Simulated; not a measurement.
# RhSm, r2SCAN +U: a self-consistent calculation at fixed positions

Program: an electronic-structure code (development build), plane waves with its own PAW datasets. The cell matches entry 2310183 of the Crystallography Open Database, at 0.977 times its volume per atom.

## Input

Lengths are in Å, energies in eV and positions fractional. Keys for the starting density, mixing and convergence are left out.

```yaml
crystal:
  lattice:
    - [3.43670912, 0.0, 0.0]
    - [0.0, 3.43670912, 0.0]
    - [0.0, 0.0, 3.43670912]
  atoms:
    - { symbol: Rh, position: [0.0, 0.0, 0.0], spin: 1.0 }
    - { symbol: Sm, position: [0.5, 0.5, 0.5], spin: 5.0 }
kpoints:
  mp_grid: { grid: [5, 5, 5], shift: [0.5, 0.5, 0.5] }
magnetization:
  spin_polarized: true
scf:
  occupations: { method: fermi_dirac }
hamiltonian:
  pseudopotentials: { kind: paw }
  xc: r2scan
  hubbard:
    projectors: all-electron-ortho-atomic
    sites:
      - { species: Rh, l: d, u_eff: 3.12 }
      - { species: Sm, l: f, u_eff: 3.68 }
basis:
  ecutwfc: 500
```

## Result

- Free energy: -14672.0245 eV per cell, -7336.0122 eV per atom (its zero depends on the PAW datasets)
- Energy extrapolated to zero smearing: -14671.9962 eV per cell
- Valence electrons: 33
- k-points at the start of the run: 63 (the crystal's symmetry wasn't imposed)
- Spin: collinear
- Total spin moment of the cell: about 4.9 μB

Electrons near each atom are the smooth valence density's integral over a sphere (radii in Å: Rh 1.40, Sm 1.40). The spheres may overlap, only waves up to 11 Å⁻¹ are summed, and the values aren't ionic charges. The spin moments are the program's own, from other spheres that don't overlap.

| Atom | Electrons | Spin moment, μB |
|---|---|---|
| Rh 1 | 16.35 | -0.82 |
| Sm 2 | 13.79 | 5.38 |

Long-wave Fourier components of the smooth valence density, as its integral over the cell times exp(-iG·r), in electrons:

| h k l | d, Å | Re | Im |
|---|---|---|---|
| 0 0 1 | 3.437 | 2.23 | 0.00 |
| 0 1 0 | 3.437 | 2.24 | 0.00 |
| 1 0 0 | 3.437 | 2.23 | 0.00 |
| 0 1 1 | 2.430 | 15.5 | 0.00 |
| 0 1 -1 | 2.430 | 15.5 | 0.00 |
| 1 0 1 | 2.430 | 15.5 | 0.00 |
| 1 0 -1 | 2.430 | 15.5 | 0.00 |
| 1 1 0 | 2.430 | 15.5 | 0.00 |
| 1 -1 0 | 2.430 | 15.5 | 0.00 |
| 1 1 1 | 1.984 | 1.49 | 0.00 |
| 1 1 -1 | 1.984 | 1.52 | 0.00 |
| 1 -1 1 | 1.984 | 1.49 | 0.00 |
| 1 -1 -1 | 1.984 | 1.52 | 0.00 |
| 0 0 2 | 1.718 | 8.78 | 0.00 |

This state isn't known to be the ground state. An open f shell has many self-consistent states, and a run often ends in a higher one.
